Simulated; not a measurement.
# EuIrAl4Si2Ge, a composed functional: a self-consistent calculation at fixed positions

Program: an electronic-structure code (development build), plane waves with its own PAW datasets. The cell is a crystal's, with a point defect. It was generated, and needn't be a real material.

## Input

Lengths are in Å, energies in eV and positions fractional. Keys for the starting density, mixing and convergence are left out.

```yaml
crystal:
  lattice:
    - [4.414349, -0.015066, 0.036906]
    - [-0.015066, 4.354538, -0.047097]
    - [0.072766, -0.092859, 8.194747]
  atoms:
    - { symbol: Eu, position: [0.952599, 0.000112, 0.521022] }
    - { symbol: Ir, position: [0.004728, 0.01278, 0.99316] }
    - { symbol: Al, position: [0.014432, 0.509762, 0.158787] }
    - { symbol: Al, position: [0.53739, 0.969299, 0.174214] }
    - { symbol: Al, position: [0.07178, 0.497357, 0.824487] }
    - { symbol: Al, position: [0.469441, 0.023049, 0.849637] }
    - { symbol: Si, position: [0.517982, 0.51008, 0.354101] }
    - { symbol: Si, position: [0.480678, 0.491435, 0.66732] }
    - { symbol: Ge, position: [0.549012, 0.38847, 0.041205] }
kpoints:
  mp_grid: { grid: [4, 4, 3], shift: [0.0, 0.5, 0.5] }
magnetization:
  spin_polarized: false
scf:
  occupations: { method: fermi_dirac }
  lower_state_search: "off"
hamiltonian:
  pseudopotentials: { kind: paw }
  xc: { exchange: { pbe: 0.7, b88: 0.3 }, correlation: pbesol }
basis:
  ecutwfc: 420
```

## Result

- Free energy: -28485.9626 eV per cell, -3165.1070 eV per atom (its zero depends on the PAW datasets)
- Energy extrapolated to zero smearing: -28485.5553 eV per cell
- Valence electrons: 68
- k-points at the start of the run: 24
- Spin: not polarised

Electrons near each atom are the smooth valence density's integral over a sphere (radii in Å: Eu 1.40, Ir 1.40, Al 1.40, Si 1.40, Ge 1.40). The spheres may overlap, only waves up to 11 Å⁻¹ are summed, and the values aren't ionic charges.

| Atom | Electrons |
|---|---|
| Eu 1 | 14.72 |
| Ir 2 | 16.36 |
| Al 3 | 2.44 |
| Al 4 | 2.59 |
| Al 5 | 2.46 |
| Al 6 | 2.66 |
| Si 7 | 3.38 |
| Si 8 | 3.50 |
| Ge 9 | 13.69 |

Long-wave Fourier components of the smooth valence density, as its integral over the cell times exp(-iG·r), in electrons:

| h k l | d, Å | Re | Im |
|---|---|---|---|
| 0 0 1 | 8.192 | 14.4 | -0.43 |
| 1 0 0 | 4.414 | 9.58 | 6.10 |
| 0 1 0 | 4.354 | 12.3 | -8.33 |
| 0 0 2 | 4.096 | 30.1 | -7.36 |
| 1 0 1 | 3.914 | -5.30 | 3.69 |
| 0 1 -1 | 3.880 | -4.13 | -11.7 |
| 1 0 -1 | 3.858 | -8.51 | -5.47 |
| 0 1 1 | 3.810 | -6.45 | -3.85 |
| 1 -1 0 | 3.110 | 25.3 | -4.58 |
| 1 1 0 | 3.089 | 28.8 | 5.98 |
| 1 0 2 | 3.028 | 14.2 | 7.95 |
| 0 1 -2 | 3.017 | 16.8 | -8.30 |
| 1 0 -2 | 2.977 | 9.13 | 2.41 |
| 0 1 2 | 2.951 | 10.5 | -4.18 |

This state isn't known to be the ground state.
